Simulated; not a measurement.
# LiIrF6, r2SCAN: a self-consistent calculation at fixed positions

Program: an electronic-structure code (development build), plane waves with its own PAW datasets. The cell is strained, with displaced atoms. It was generated, and needn't be a real material.

## Input

Lengths are in Å, energies in eV and positions fractional. Keys for the starting density, mixing and convergence are left out.

```yaml
crystal:
  lattice:
    - [2.615226, 4.427595, -0.112482]
    - [-2.477585, 4.348128, -0.087991]
    - [-2.545442, 1.31902, 4.477201]
  atoms:
    - { symbol: Li, position: [0.507383, 0.995384, 0.510682] }
    - { symbol: Ir, position: [0.003108, 0.993935, 0.00325] }
    - { symbol: F, position: [0.24083, 0.117164, 0.753878] }
    - { symbol: F, position: [0.629742, 0.484008, 0.765071] }
    - { symbol: F, position: [0.883113, 0.870178, 0.767796] }
    - { symbol: F, position: [0.763777, 0.866812, 0.250033] }
    - { symbol: F, position: [0.359076, 0.522717, 0.233763] }
    - { symbol: F, position: [0.126149, 0.115743, 0.235173] }
kpoints:
  mp_grid: { grid: [4, 5, 4], shift: [0.0, 0.0, 0.0] }
magnetization:
  spin_polarized: false
scf:
  occupations: { method: fermi_dirac }
  lower_state_search: "off"
hamiltonian:
  pseudopotentials: { kind: paw }
  xc: r2scan
basis:
  ecutwfc: 500
```

## Result

- Free energy: -17011.0330 eV per cell, -2126.3791 eV per atom (its zero depends on the PAW datasets)
- Energy extrapolated to zero smearing: -17010.8762 eV per cell
- Valence electrons: 62
- k-points at the start of the run: 42
- Spin: not polarised

Electrons near each atom are the smooth valence density's integral over a sphere (radii in Å: Li 1.40, Ir 1.40, F 0.96). The spheres may overlap, only waves up to 11 Å⁻¹ are summed, and the values aren't ionic charges.

| Atom | Electrons |
|---|---|
| Li 1 | 3.39 |
| Ir 2 | 17.00 |
| F 3 | 6.71 |
| F 4 | 6.73 |
| F 5 | 6.79 |
| F 6 | 6.70 |
| F 7 | 6.77 |
| F 8 | 6.79 |

Long-wave Fourier components of the smooth valence density, as the integral over the cell of the density times exp(-iG·r), in electrons:

| h k l | d, Å | Re | Im |
|---|---|---|---|
| 0 0 1 | 4.495 | 13.2 | -0.09 |
| 1 1 0 | 4.225 | 11.7 | 0.10 |
| 1 0 0 | 4.198 | 11.7 | -0.68 |
| 0 1 1 | 4.117 | 11.5 | 0.34 |
| 1 0 -1 | 3.775 | 18.7 | 0.17 |
| 0 1 0 | 3.678 | 18.3 | 1.54 |
| 1 1 1 | 3.600 | 18.9 | 0.12 |
| 1 1 -1 | 2.733 | 6.78 | 0.24 |
| 1 0 1 | 2.651 | 5.84 | -0.90 |
| 0 1 2 | 2.644 | 4.77 | -0.75 |
| 2 1 0 | 2.569 | -4.54 | -0.18 |
| 1 -1 -1 | 2.545 | -3.12 | -0.46 |
| 1 2 1 | 2.501 | -3.90 | -0.14 |
| 1 0 -2 | 2.340 | 6.87 | 0.26 |

This state isn't known to be the ground state.
